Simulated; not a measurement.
# Ru4Th2, r2SCAN with spin-orbit coupling: a self-consistent calculation at fixed positions

Program: an electronic-structure code (development build), plane waves with its own PAW datasets. The cell is a known structure type with other elements put in, at an estimated volume. It was generated, and needn't be a real material.

## Input

Lengths are in Å, energies in eV and positions fractional. Keys for the starting density, mixing and convergence are left out.

```yaml
crystal:
  lattice:
    - [0.0, 3.870035, 3.870035]
    - [3.870035, 0.0, 3.870035]
    - [3.870035, 3.870035, 0.0]
  atoms:
    - { symbol: Ru, position: [0.625, 0.625, 0.625], spin: 2, spin_axis: [0.22832, 0.49138, 0.84048] }
    - { symbol: Ru, position: [0.125, 0.625, 0.625], spin: 2, spin_axis: [0.22832, 0.49138, 0.84048] }
    - { symbol: Ru, position: [0.625, 0.625, 0.125], spin: 2, spin_axis: [0.22832, 0.49138, 0.84048] }
    - { symbol: Ru, position: [0.625, 0.125, 0.625], spin: 2, spin_axis: [0.22832, 0.49138, 0.84048] }
    - { symbol: Th, position: [0.0, 0.0, 0.0] }
    - { symbol: Th, position: [0.25, 0.25, 0.25] }
kpoints:
  mp_grid: { grid: [4, 4, 4], shift: [0.0, 0.0, 0.0] }
magnetization:
  noncollinear: true
  spin_orbit: true
scf:
  occupations: { method: fermi_dirac }
hamiltonian:
  pseudopotentials: { kind: paw_fr }
  xc: r2scan
basis:
  ecutwfc: 500
```

## Result

- Free energy: -49965.5224 eV per cell, -8327.5871 eV per atom (its zero depends on the PAW datasets)
- Energy extrapolated to zero smearing: -49965.4230 eV per cell
- Valence electrons: 88
- k-points at the start of the run: 36
- Spin: spinor wavefunctions
- Total spin moment of the cell: about (0.1, 0.3, 0.6) μB

Electrons near each atom are the smooth valence density's integral over a sphere (radii in Å: Ru 1.40, Th 1.40). The spheres may overlap, only waves up to 11 Å⁻¹ are summed, and the values aren't ionic charges. The spin moments are the program's own, under a smooth weight round each atom that overlaps its neighbours', so an atom can show some of a neighbour's spin and they needn't add up to the total.

| Atom | Electrons | Spin moment (x, y, z), μB |
|---|---|---|
| Ru 1 | 15.20 | 0.04, 0.09, 0.15 |
| Ru 2 | 15.20 | 0.04, 0.09, 0.15 |
| Ru 3 | 15.20 | 0.04, 0.09, 0.15 |
| Ru 4 | 15.20 | 0.04, 0.09, 0.15 |
| Th 5 | 8.63 | -0.01, -0.01, -0.02 |
| Th 6 | 8.63 | -0.01, -0.01, -0.02 |

Long-wave Fourier components of the smooth valence density, as its integral over the cell times exp(-iG·r), in electrons:

| h k l | d, Å | Re | Im |
|---|---|---|---|
| 0 0 1 | 4.469 | -10.9 | 10.9 |
| 0 1 0 | 4.469 | -10.9 | 10.9 |
| 1 0 0 | 4.469 | -10.9 | 10.9 |
| 1 1 1 | 4.469 | -10.9 | -10.9 |
| 0 1 -1 | 2.736 | 6.03 | 0.00 |
| 1 0 -1 | 2.736 | 6.03 | 0.00 |
| 1 1 2 | 2.736 | 6.03 | 0.00 |
| 1 2 1 | 2.736 | 6.03 | 0.00 |
| 1 -1 0 | 2.736 | 6.03 | 0.00 |
| 2 1 1 | 2.736 | 6.03 | 0.00 |
| 0 1 2 | 2.334 | 12.3 | 12.3 |
| 0 2 1 | 2.334 | 12.3 | 12.3 |
| 1 0 2 | 2.334 | 12.3 | 12.3 |
| 1 -1 1 | 2.334 | 12.3 | -12.3 |

This state isn't known to be the ground state.
